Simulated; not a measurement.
# HoGe2Rh2, PBE: a self-consistent calculation at fixed positions

Program: an electronic-structure code (development build), plane waves with its own PAW datasets. The cell is a known structure type with other elements put in, then strained and with its atoms displaced. It was generated, and needn't be a real material.

## Input

Lengths are in Å, energies in eV and positions fractional. Keys for the starting density, mixing and convergence are left out.

```yaml
crystal:
  lattice:
    - [0.023202, 4.171512, 0.042341]
    - [4.159585, 0.023202, -0.02856]
    - [2.126918, 2.044691, -5.185147]
  atoms:
    - { symbol: Ho, position: [0.993802, 0.964282, 0.999447] }
    - { symbol: Ge, position: [0.367679, 0.364361, 0.24662] }
    - { symbol: Ge, position: [0.626158, 0.618932, 0.750082] }
    - { symbol: Rh, position: [0.738569, 0.225382, 0.514436] }
    - { symbol: Rh, position: [0.245759, 0.72149, 0.521164] }
kpoints:
  mp_grid: { grid: [5, 5, 4], shift: [0.0, 0.5, 0.0] }
magnetization:
  spin_polarized: false
scf:
  occupations: { method: fermi_dirac }
  lower_state_search: "off"
hamiltonian:
  pseudopotentials: { kind: paw }
  xc: pbe
basis:
  ecutwfc: 420
```

## Result

- Free energy: -32716.9182 eV per cell, -6543.3836 eV per atom (its zero depends on the PAW datasets)
- Energy extrapolated to zero smearing: -32716.5550 eV per cell
- Valence electrons: 83
- k-points at the start of the run: 51
- Spin: not polarised

Electrons near each atom are the smooth valence density's integral over a sphere (radii in Å: Ho 1.40, Ge 1.40, Rh 1.40). The spheres may overlap, only waves up to 11 Å⁻¹ are summed, and the values aren't ionic charges.

| Atom | Electrons |
|---|---|
| Ho 1 | 18.92 |
| Ge 2 | 13.26 |
| Ge 3 | 13.51 |
| Rh 4 | 16.47 |
| Rh 5 | 16.45 |

Long-wave Fourier components of the smooth valence density, as its integral over the cell times exp(-iG·r), in electrons:

| h k l | d, Å | Re | Im |
|---|---|---|---|
| 0 0 1 | 5.191 | -10.8 | 3.30 |
| 1 0 0 | 3.898 | 0.07 | 0.29 |
| 0 1 1 | 3.879 | -0.77 | 2.57 |
| 1 0 1 | 3.843 | 0.76 | 0.12 |
| 0 1 0 | 3.842 | -0.24 | 2.65 |
| 1 1 1 | 2.962 | 11.0 | 2.92 |
| 1 -1 0 | 2.928 | 11.3 | -0.62 |
| 1 0 -1 | 2.690 | 25.5 | 0.57 |
| 0 1 2 | 2.679 | 25.0 | 3.74 |
| 0 1 -1 | 2.642 | 25.3 | 3.42 |
| 1 0 2 | 2.637 | 23.1 | 1.26 |
| 0 0 2 | 2.595 | 12.5 | -4.43 |
| 1 1 0 | 2.578 | 29.1 | 7.08 |
| 1 -1 -1 | 2.577 | 30.4 | -2.39 |

This state isn't known to be the ground state.
